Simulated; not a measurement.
# Te2I2S6Cu6, a composed functional: a self-consistent calculation at fixed positions

Program: an electronic-structure code (development build), plane waves with its own PAW datasets. The cell is a slab in vacuum. It was generated, and needn't be a real material.

## Input

Lengths are in Å, energies in eV and positions fractional. Keys for the starting density, mixing and convergence are left out.

```yaml
crystal:
  lattice:
    - [5.652283, 0.0, 0.0]
    - [1.109875, 8.147676, 0.0]
    - [0.0, 0.0, 22.94365785]
  atoms:
    - { symbol: Te, position: [0.235262, 0.35363, 0.37092259] }
    - { symbol: Te, position: [0.250186, 0.861165, 0.53843783] }
    - { symbol: I, position: [0.56793, 0.682916, 0.37047275] }
    - { symbol: I, position: [0.558242, 0.18224, 0.53848936] }
    - { symbol: S, position: [0.965367, 0.339457, 0.45478689] }
    - { symbol: S, position: [0.962304, 0.843145, 0.62024848] }
    - { symbol: S, position: [0.459008, 0.07555, 0.3732147] }
    - { symbol: S, position: [0.440466, 0.587358, 0.5415127] }
    - { symbol: S, position: [0.969431, 0.831877, 0.45745486] }
    - { symbol: S, position: [0.958979, 0.330668, 0.62059593] }
    - { symbol: Cu, position: [0.760028, 0.10258, 0.43849504] }
    - { symbol: Cu, position: [0.758723, 0.603315, 0.61146579] }
    - { symbol: Cu, position: [0.183221, 0.872259, 0.37327613] }
    - { symbol: Cu, position: [0.175515, 0.387736, 0.53862345] }
    - { symbol: Cu, position: [0.756504, 0.590159, 0.46340643] }
    - { symbol: Cu, position: [0.743935, 0.107232, 0.62952725] }
kpoints:
  mp_grid: { grid: [3, 3, 1], shift: [0.0, 0.0, 0.0] }
magnetization:
  spin_polarized: false
scf:
  occupations: { method: fermi_dirac }
  lower_state_search: "off"
hamiltonian:
  pseudopotentials: { kind: paw }
  xc:
    exchange: { pbe: { weight: 1.0, kappa: 0.753, mu: 0.1572 } }
    correlation: lda
efield:
  axis: 3
  dipole_correction: true
  amplitude: -0.032
basis:
  ecutwfc: 420
```

## Result

- Free energy: -74209.2910 eV per cell, -4638.0807 eV per atom (its zero depends on the PAW datasets)
- Energy extrapolated to zero smearing: -74209.1545 eV per cell
- Valence electrons: 216
- k-points at the start of the run: 5
- Spin: not polarised

Electrons near each atom are the smooth valence density's integral over a sphere (radii in Å: Te 1.40, I 1.40, S 1.32, Cu 1.40). The spheres may overlap, only waves up to 11 Å⁻¹ are summed, and the values aren't ionic charges.

| Atom | Electrons |
|---|---|
| Te 1 | 14.03 |
| Te 2 | 14.07 |
| I 3 | 15.19 |
| I 4 | 15.25 |
| S 5 | 5.42 |
| S 6 | 5.27 |
| S 7 | 5.30 |
| S 8 | 5.41 |
| S 9 | 5.38 |
| S 10 | 5.25 |
| Cu 11 | 18.51 |
| Cu 12 | 18.30 |
| Cu 13 | 18.41 |
| Cu 14 | 18.62 |
| Cu 15 | 18.60 |
| Cu 16 | 18.50 |

Long-wave Fourier components of the smooth valence density, as its integral over the cell times exp(-iG·r), in electrons:

| h k l | d, Å | Re | Im |
|---|---|---|---|
| 0 0 1 | 22.944 | -179 | -8.14 |
| 0 0 2 | 11.472 | 89.3 | 8.57 |
| 0 1 0 | 8.148 | -1.51 | -0.49 |
| 0 1 1 | 7.678 | 15.4 | -0.28 |
| 0 1 -1 | 7.678 | -8.15 | 5.43 |
| 0 0 3 | 7.648 | 1.80 | -0.32 |
| 0 1 2 | 6.643 | -24.4 | -0.85 |
| 0 1 -2 | 6.643 | 7.56 | -14.1 |
| 0 0 4 | 5.736 | -49.9 | -10.4 |
| 1 0 0 | 5.601 | 1.37 | 24.0 |
| 0 1 3 | 5.576 | 23.3 | 1.64 |
| 0 1 -3 | 5.576 | 1.74 | 22.2 |
| 1 0 1 | 5.441 | -27.1 | -12.3 |
| 1 0 -1 | 5.441 | 23.8 | -28.0 |

This state isn't known to be the ground state.
